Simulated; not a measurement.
# Tm2Li2S4, PBE: a self-consistent calculation at fixed positions

Program: an electronic-structure code (development build), plane waves with its own PAW datasets. The cell is a known structure type with other elements put in, at an estimated volume. It was generated, and needn't be a real material.

## Input

Lengths are in Å, energies in eV and positions fractional. Keys for the starting density, mixing and convergence are left out.

```yaml
crystal:
  lattice:
    - [1.75954761, 3.0476287, 0.0]
    - [-1.75954761, 1.01587956, 6.68584609]
    - [3.51909522, -2.03174914, 6.68584609]
  atoms:
    - { symbol: Tm, position: [0.0, 0.0, 0.0] }
    - { symbol: Tm, position: [0.5, 0.5, 0.5] }
    - { symbol: Li, position: [0.0, 0.0, 0.5] }
    - { symbol: Li, position: [0.5, 0.5, 0.0] }
    - { symbol: S, position: [0.0, 0.46226, 0.23113] }
    - { symbol: S, position: [0.5, 0.96226, 0.73113] }
    - { symbol: S, position: [0.0, 0.53774, 0.76887] }
    - { symbol: S, position: [0.5, 0.03774, 0.26887] }
kpoints:
  mp_grid: { grid: [5, 4, 3], shift: [0.0, 0.5, 0.0] }
magnetization:
  spin_polarized: true
scf:
  occupations: { method: fermi_dirac }
hamiltonian:
  pseudopotentials: { kind: paw }
  xc: pbe
basis:
  ecutwfc: 420
```

## Result

- Free energy: -29851.0557 eV per cell, -3731.3820 eV per atom (its zero depends on the PAW datasets)
- Energy extrapolated to zero smearing: -29850.8433 eV per cell
- Valence electrons: 76
- k-points at the start of the run: 18
- Spin: collinear
- Total spin moment of the cell: about 3.1 μB

Electrons near each atom are the smooth valence density's integral over a sphere (radii in Å: Tm 1.40, Li 1.40, S 1.32). The spheres may overlap, only waves up to 11 Å⁻¹ are summed, and the values aren't ionic charges. The spin moments are the program's own, from other spheres that don't overlap.

| Atom | Electrons | Spin moment, μB |
|---|---|---|
| Tm 1 | 20.76 | 1.51 |
| Tm 2 | 20.76 | 1.51 |
| Li 3 | 3.20 | 0.00 |
| Li 4 | 3.20 | 0.00 |
| S 5 | 5.29 | 0.01 |
| S 6 | 5.29 | 0.01 |
| S 7 | 5.29 | 0.01 |
| S 8 | 5.29 | 0.01 |

Long-wave Fourier components of the smooth valence density, as its integral over the cell times exp(-iG·r), in electrons:

| h k l | d, Å | Re | Im |
|---|---|---|---|
| 0 1 1 | 6.686 | 29.1 | 0.00 |
| 0 2 2 | 3.343 | 27.3 | 0.00 |
| 1 0 1 | 3.013 | 29.0 | 0.00 |
| 1 0 -1 | 3.013 | 29.0 | 0.00 |
| 0 1 -1 | 3.013 | 29.0 | 0.00 |
| 1 -1 0 | 2.916 | 24.8 | 0.00 |
| 1 1 0 | 2.916 | 24.8 | 0.00 |
| 0 0 2 | 2.916 | 24.8 | 0.00 |
| 1 1 2 | 2.604 | 39.4 | 0.00 |
| 1 -1 -2 | 2.604 | 39.4 | 0.00 |
| 0 2 0 | 2.604 | 39.4 | 0.00 |
| 1 -2 -1 | 2.427 | 27.6 | 0.00 |
| 1 2 1 | 2.427 | 27.6 | 0.00 |
| 0 1 3 | 2.427 | 27.6 | 0.00 |

This state isn't known to be the ground state. An open f shell has many self-consistent states, and a run often ends in a higher one.
